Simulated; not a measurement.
# Zr2Br2, r2SCAN: a self-consistent calculation at fixed positions

Program: an electronic-structure code (development build), plane waves with its own PAW datasets. The cell is strained, with displaced atoms. It was generated, and needn't be a real material.

## Input

Lengths are in Å, energies in eV and positions fractional. Keys for the starting density, mixing and convergence are left out.

```yaml
crystal:
  lattice:
    - [3.488492, 0.011981, -0.003784]
    - [-1.73387, 3.009729, 0.011478]
    - [-1.750894, 1.028815, 9.286247]
  atoms:
    - { symbol: Zr, position: [0.190713, 0.755264, 0.625793] }
    - { symbol: Zr, position: [0.814369, 0.174077, 0.375177] }
    - { symbol: Br, position: [0.341059, 0.618615, 0.133831] }
    - { symbol: Br, position: [0.548827, 0.405057, 0.810472] }
kpoints:
  mp_grid: { grid: [6, 6, 2], shift: [0.0, 0.0, 0.0] }
magnetization:
  spin_polarized: false
scf:
  occupations: { method: fermi_dirac }
  lower_state_search: "off"
hamiltonian:
  pseudopotentials: { kind: paw }
  xc: r2scan
basis:
  ecutwfc: 500
```

## Result

- Free energy: -13979.6745 eV per cell, -3494.9186 eV per atom (its zero depends on the PAW datasets)
- Energy extrapolated to zero smearing: -13979.6624 eV per cell
- Valence electrons: 38
- k-points at the start of the run: 40
- Spin: not polarised

Electrons near each atom are the smooth valence density's integral over a sphere (radii in Å: Zr 1.40, Br 1.40). The spheres may overlap, only waves up to 11 Å⁻¹ are summed, and the values aren't ionic charges.

| Atom | Electrons |
|---|---|
| Zr 1 | 10.09 |
| Zr 2 | 9.83 |
| Br 3 | 6.11 |
| Br 4 | 6.32 |

Long-wave Fourier components of the smooth valence density, as its integral over the cell times exp(-iG·r), in electrons:

| h k l | d, Å | Re | Im |
|---|---|---|---|
| 0 0 1 | 9.281 | -8.90 | 1.19 |
| 0 0 2 | 4.641 | -3.78 | -1.64 |
| 0 0 3 | 3.094 | 3.21 | -3.17 |
| 1 0 0 | 3.011 | 0.19 | -1.69 |
| 0 1 0 | 2.996 | -1.55 | 1.05 |
| 1 -1 -1 | 2.995 | -2.17 | -1.36 |
| 1 0 -1 | 2.959 | -10.0 | 0.27 |
| 0 1 1 | 2.951 | -8.99 | -2.12 |
| 1 -1 0 | 2.940 | -7.62 | 2.71 |
| 1 0 1 | 2.779 | 0.08 | -2.34 |
| 1 -1 -2 | 2.768 | 1.36 | -1.82 |
| 0 1 -1 | 2.761 | 0.74 | 2.28 |
| 1 0 -2 | 2.659 | 13.2 | -0.05 |
| 0 1 2 | 2.659 | 13.3 | 3.11 |

This state isn't known to be the ground state.
